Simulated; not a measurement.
# Y4B8, r2SCAN: a self-consistent calculation at fixed positions

Program: an electronic-structure code (development build), plane waves with its own PAW datasets. The cell is a slab in vacuum. It was generated, and needn't be a real material.

## Input

Lengths are in Å, energies in eV and positions fractional. Keys for the starting density, mixing and convergence are left out.

```yaml
crystal:
  lattice:
    - [3.835063, 0.0, 0.0]
    - [-0.021414, -3.383284, 0.0]
    - [0.0, 0.0, 27.60246937]
  atoms:
    - { symbol: "Y", position: [0.985883, 0.398247, 0.3801206] }
    - { symbol: "Y", position: [0.015324, 0.906328, 0.48602835] }
    - { symbol: "Y", position: [0.002266, 0.411112, 0.59102318] }
    - { symbol: "Y", position: [0.978533, 0.881379, 0.69205654] }
    - { symbol: B, position: [0.50472, 0.381057, 0.30794346] }
    - { symbol: B, position: [0.50199, 0.910524, 0.4135285] }
    - { symbol: B, position: [0.530568, 0.39866, 0.52029395] }
    - { symbol: B, position: [0.499269, 0.883177, 0.6254401] }
    - { symbol: B, position: [0.512277, 0.921953, 0.34412813] }
    - { symbol: B, position: [0.496223, 0.37504, 0.44722684] }
    - { symbol: B, position: [0.50742, 0.916577, 0.55581096] }
    - { symbol: B, position: [0.496975, 0.370929, 0.65774217] }
kpoints:
  mp_grid: { grid: [5, 5, 1], shift: [0.0, 0.5, 0.0] }
magnetization:
  spin_polarized: false
scf:
  occupations: { method: fermi_dirac, width: 0.0179 }
  lower_state_search: "off"
hamiltonian:
  pseudopotentials: { kind: paw }
  xc: r2scan
efield:
  axis: 3
  dipole_correction: true
basis:
  ecutwfc: 500
```

## Result

- Free energy: -16693.0756 eV per cell, -1391.0896 eV per atom (its zero depends on the PAW datasets)
- Energy extrapolated to zero smearing: -16693.0733 eV per cell
- Valence electrons: 68
- k-points at the start of the run: 13
- Spin: not polarised

Electrons near each atom are the smooth valence density's integral over a sphere (radii in Å: Y 1.40, B 1.15). The spheres may overlap, only waves up to 11 Å⁻¹ are summed, and the values aren't ionic charges.

| Atom | Electrons |
|---|---|
| Y 1 | 9.02 |
| Y 2 | 9.05 |
| Y 3 | 9.11 |
| Y 4 | 8.93 |
| B 5 | 2.34 |
| B 6 | 2.91 |
| B 7 | 2.84 |
| B 8 | 2.95 |
| B 9 | 2.78 |
| B 10 | 2.88 |
| B 11 | 2.88 |
| B 12 | 2.82 |

Long-wave Fourier components of the smooth valence density, as the integral over the cell of the density times exp(-iG·r), in electrons:

| h k l | d, Å | Re | Im |
|---|---|---|---|
| 0 0 1 | 27.602 | -49.4 | 5.89 |
| 0 0 2 | 13.801 | 11.8 | -3.52 |
| 0 0 3 | 9.201 | 11.6 | -3.44 |
| 0 0 4 | 6.901 | -9.72 | 5.06 |
| 0 0 5 | 5.521 | -1.59 | 0.72 |
| 0 0 6 | 4.600 | 5.14 | -5.64 |
| 0 0 7 | 3.943 | -1.38 | 2.33 |
| 1 0 0 | 3.835 | 11.7 | 1.34 |
| 1 0 1 | 3.799 | -8.80 | 4.87 |
| 1 0 -1 | 3.799 | -8.19 | -5.95 |
| 1 0 2 | 3.695 | 2.14 | -4.01 |
| 1 0 -2 | 3.695 | 2.19 | 2.11 |
| 1 0 3 | 3.540 | 2.03 | -2.14 |
| 1 0 -3 | 3.540 | 0.94 | 5.15 |

This state isn't known to be the ground state.
